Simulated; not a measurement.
# PrO3Ba, PBE +U: a self-consistent calculation at fixed positions

Program: an electronic-structure code (development build), plane waves with its own PAW datasets. The cell is a known structure type with other elements put in, at an estimated volume. It was generated, and needn't be a real material.

## Input

Lengths are in Å, energies in eV and positions fractional. Keys for the starting density, mixing and convergence are left out.

```yaml
crystal:
  lattice:
    - [4.45373521, 0.0, 0.0]
    - [0.0, 4.45373521, 0.0]
    - [0.0, 0.0, 4.45373521]
  atoms:
    - { symbol: Pr, position: [0.0, 0.0, 0.0], spin: 1.0 }
    - { symbol: O, position: [0.5, 0.0, 0.0] }
    - { symbol: O, position: [0.0, 0.5, 0.0] }
    - { symbol: O, position: [0.0, 0.0, 0.5] }
    - { symbol: Ba, position: [0.5, 0.5, 0.5] }
kpoints:
  mp_grid: { grid: [4, 4, 4], shift: [0.5, 0.5, 0.5] }
magnetization:
  spin_polarized: true
scf:
  occupations: { method: fermi_dirac, width: 0.0749 }
hamiltonian:
  pseudopotentials: { kind: paw }
  xc: pbe
  hubbard:
    projectors: all-electron-ortho-atomic
    sites: [{ species: Pr, l: f, u_eff: 2.84 }]
basis:
  ecutwfc: 420
```

## Result

- Free energy: -14592.9255 eV per cell, -2918.5851 eV per atom (its zero depends on the PAW datasets)
- Energy extrapolated to zero smearing: -14592.9255 eV per cell
- Valence electrons: 41
- k-points at the start of the run: 4
- Spin: collinear
- Total spin moment of the cell: about 1.0 μB

Electrons near each atom are the smooth valence density's integral over a sphere (radii in Å: Pr 1.40, O 0.95, Ba 1.40). The spheres may overlap, only waves up to 11 Å⁻¹ are summed, and the values aren't ionic charges. The spin moments are the program's own, from other spheres that don't overlap.

| Atom | Electrons | Spin moment, μB |
|---|---|---|
| Pr 1 | 10.70 | 1.07 |
| O 2 | 5.64 | -0.05 |
| O 3 | 5.64 | -0.05 |
| O 4 | 5.64 | -0.05 |
| Ba 5 | 7.29 | 0.00 |

Eigenvalues of the Hubbard occupation matrices (spin up; spin down):

- Pr 1 4f: 0.04 0.04 0.04 0.15 0.15 0.15 1.00; 0.00 0.03 0.03 0.03 0.10 0.10 0.10

Long-wave Fourier components of the smooth valence density, as the integral over the cell of the density times exp(-iG·r), in electrons:

| h k l | d, Å | Re | Im |
|---|---|---|---|
| 0 0 1 | 4.454 | 8.08 | 0.00 |
| 0 1 0 | 4.454 | 8.08 | 0.00 |
| 1 0 0 | 4.454 | 8.08 | 0.00 |
| 0 1 1 | 3.149 | 4.94 | 0.00 |
| 0 1 -1 | 3.149 | 4.94 | 0.00 |
| 1 0 1 | 3.149 | 4.94 | 0.00 |
| 1 0 -1 | 3.149 | 4.94 | 0.00 |
| 1 1 0 | 3.149 | 4.94 | 0.00 |
| 1 -1 0 | 3.149 | 4.94 | 0.00 |
| 1 1 1 | 2.571 | -10.3 | 0.00 |
| 1 1 -1 | 2.571 | -10.3 | 0.00 |
| 1 -1 1 | 2.571 | -10.3 | 0.00 |
| 1 -1 -1 | 2.571 | -10.3 | 0.00 |
| 0 0 2 | 2.227 | 15.1 | 0.00 |

This state isn't known to be the ground state. An open f shell has many self-consistent states, and a run often ends in a higher one.
